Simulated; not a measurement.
# H2F4, PBE with spin-orbit coupling: a self-consistent calculation at fixed positions

Program: an electronic-structure code (development build), plane waves with its own PAW datasets. The cell is a known structure type with other elements put in, then strained and with its atoms displaced. It was generated, and needn't be a real material.

## Input

Lengths are in Å, energies in eV and positions fractional. Keys for the starting density, mixing and convergence are left out.

```yaml
crystal:
  lattice:
    - [4.661134, 0.010047, -0.048409]
    - [0.010047, 4.618699, -0.071852]
    - [-0.027591, -0.040953, 2.552979]
  atoms:
    - { symbol: H, position: [0.001232, 0.005534, 0.986749] }
    - { symbol: H, position: [0.507735, 0.502423, 0.521469] }
    - { symbol: F, position: [0.288974, 0.303219, 0.997988] }
    - { symbol: F, position: [0.201016, 0.791917, 0.495096] }
    - { symbol: F, position: [0.688011, 0.693654, 0.009941] }
    - { symbol: F, position: [0.810456, 0.22631, 0.50401] }
kpoints:
  mp_grid: { grid: [4, 4, 7], shift: [0.0, 0.5, 0.5] }
magnetization:
  noncollinear: true
  spin_orbit: true
scf:
  occupations: { method: fermi_dirac }
hamiltonian:
  pseudopotentials: { kind: paw_fr }
  xc: pbe
total_charge: -2
basis:
  ecutwfc: 420
```

## Result

- Free energy: -3255.6073 eV per cell, -542.6012 eV per atom (its zero depends on the PAW datasets)
- Energy extrapolated to zero smearing: -3255.6073 eV per cell
- Valence electrons: 32
- k-points at the start of the run: 56
- Spin: spinor wavefunctions, with every site's spin moment under 0.01 μB

Electrons near each atom are the smooth valence density's integral over a sphere (radii in Å: H 0.66, F 0.96). The spheres may overlap, only waves up to 11 Å⁻¹ are summed, and the values aren't ionic charges.

| Atom | Electrons |
|---|---|
| H 1 | 0.34 |
| H 2 | 0.35 |
| F 3 | 6.70 |
| F 4 | 6.70 |
| F 5 | 6.70 |
| F 6 | 6.70 |

Long-wave Fourier components of the smooth valence density, as its integral over the cell times exp(-iG·r), in electrons:

| h k l | d, Å | Re | Im |
|---|---|---|---|
| 1 0 0 | 4.660 | 0.34 | -0.45 |
| 0 1 0 | 4.617 | -1.70 | -0.22 |
| 1 1 0 | 3.286 | 3.20 | -1.85 |
| 1 -1 0 | 3.274 | 2.57 | 0.50 |
| 0 0 1 | 2.552 | 0.01 | -0.19 |
| 2 0 0 | 2.330 | -13.9 | -0.60 |
| 0 2 0 | 2.308 | -14.9 | 0.79 |
| 0 1 -1 | 2.264 | -4.90 | 0.01 |
| 1 0 -1 | 2.258 | -5.37 | -0.20 |
| 1 0 1 | 2.219 | -5.14 | -0.04 |
| 0 1 1 | 2.204 | -3.70 | 0.09 |
| 2 1 0 | 2.083 | 10.7 | 0.60 |
| 2 -1 0 | 2.077 | -8.89 | -0.20 |
| 1 2 0 | 2.072 | 7.60 | 0.56 |

This state isn't known to be the ground state.
